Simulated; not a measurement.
# Sn2Ca3, a composed functional: a self-consistent calculation at fixed positions

Program: an electronic-structure code (development build), plane waves with its own PAW datasets. The cell is a known structure type with other elements put in, then strained and with its atoms displaced. It was generated, and needn't be a real material.

## Input

Lengths are in Å, energies in eV and positions fractional. Keys for the starting density, mixing and convergence are left out.

```yaml
crystal:
  lattice:
    - [5.329095, 0.047888, 0.051931]
    - [0.047888, 5.326031, -0.019795]
    - [0.051931, -0.019795, 5.275818]
  atoms:
    - { symbol: Sn, position: [0.985396, 0.000439, 0.966564] }
    - { symbol: Sn, position: [0.505023, 0.472129, 0.491212] }
    - { symbol: Ca, position: [0.990451, 0.50624, 0.47641] }
    - { symbol: Ca, position: [0.577025, 0.997687, 0.545064] }
    - { symbol: Ca, position: [0.510779, 0.483539, 0.974174] }
kpoints:
  mp_grid: { grid: [4, 4, 4], shift: [0.0, 0.5, 0.0] }
magnetization:
  spin_polarized: false
scf:
  occupations: { method: fermi_dirac }
  lower_state_search: "off"
hamiltonian:
  pseudopotentials: { kind: paw }
  xc: { exchange: r2scan, correlation: pbe }
basis:
  ecutwfc: 500
```

## Result

- Free energy: -17540.6440 eV per cell, -3508.1288 eV per atom (its zero depends on the PAW datasets)
- Energy extrapolated to zero smearing: -17540.5709 eV per cell
- Valence electrons: 58
- k-points at the start of the run: 32
- Spin: not polarised

Electrons near each atom are the smooth valence density's integral over a sphere (radii in Å: Sn 1.40, Ca 1.40). The spheres may overlap, only waves up to 11 Å⁻¹ are summed, and the values aren't ionic charges.

| Atom | Electrons |
|---|---|
| Sn 1 | 12.12 |
| Sn 2 | 12.87 |
| Ca 3 | 8.58 |
| Ca 4 | 8.60 |
| Ca 5 | 8.61 |

Long-wave Fourier components of the smooth valence density, as its integral over the cell times exp(-iG·r), in electrons:

| h k l | d, Å | Re | Im |
|---|---|---|---|
| 1 0 0 | 5.328 | -7.17 | 6.15 |
| 0 1 0 | 5.325 | -7.81 | -2.49 |
| 0 0 1 | 5.275 | -7.96 | 4.10 |
| 1 1 0 | 3.801 | 13.7 | 5.35 |
| 1 0 1 | 3.786 | 10.9 | -3.42 |
| 0 1 -1 | 3.762 | 12.9 | -3.59 |
| 0 1 1 | 3.733 | 12.9 | 4.94 |
| 1 -1 0 | 3.733 | 13.4 | 0.23 |
| 1 0 -1 | 3.712 | 12.9 | -1.23 |
| 1 1 1 | 3.096 | 15.1 | -1.01 |
| 1 -1 1 | 3.075 | 14.9 | 1.11 |
| 1 1 -1 | 3.071 | 16.8 | -4.23 |
| 1 -1 -1 | 3.020 | 16.6 | -2.12 |
| 2 0 0 | 2.664 | 27.1 | -3.46 |

This state isn't known to be the ground state.
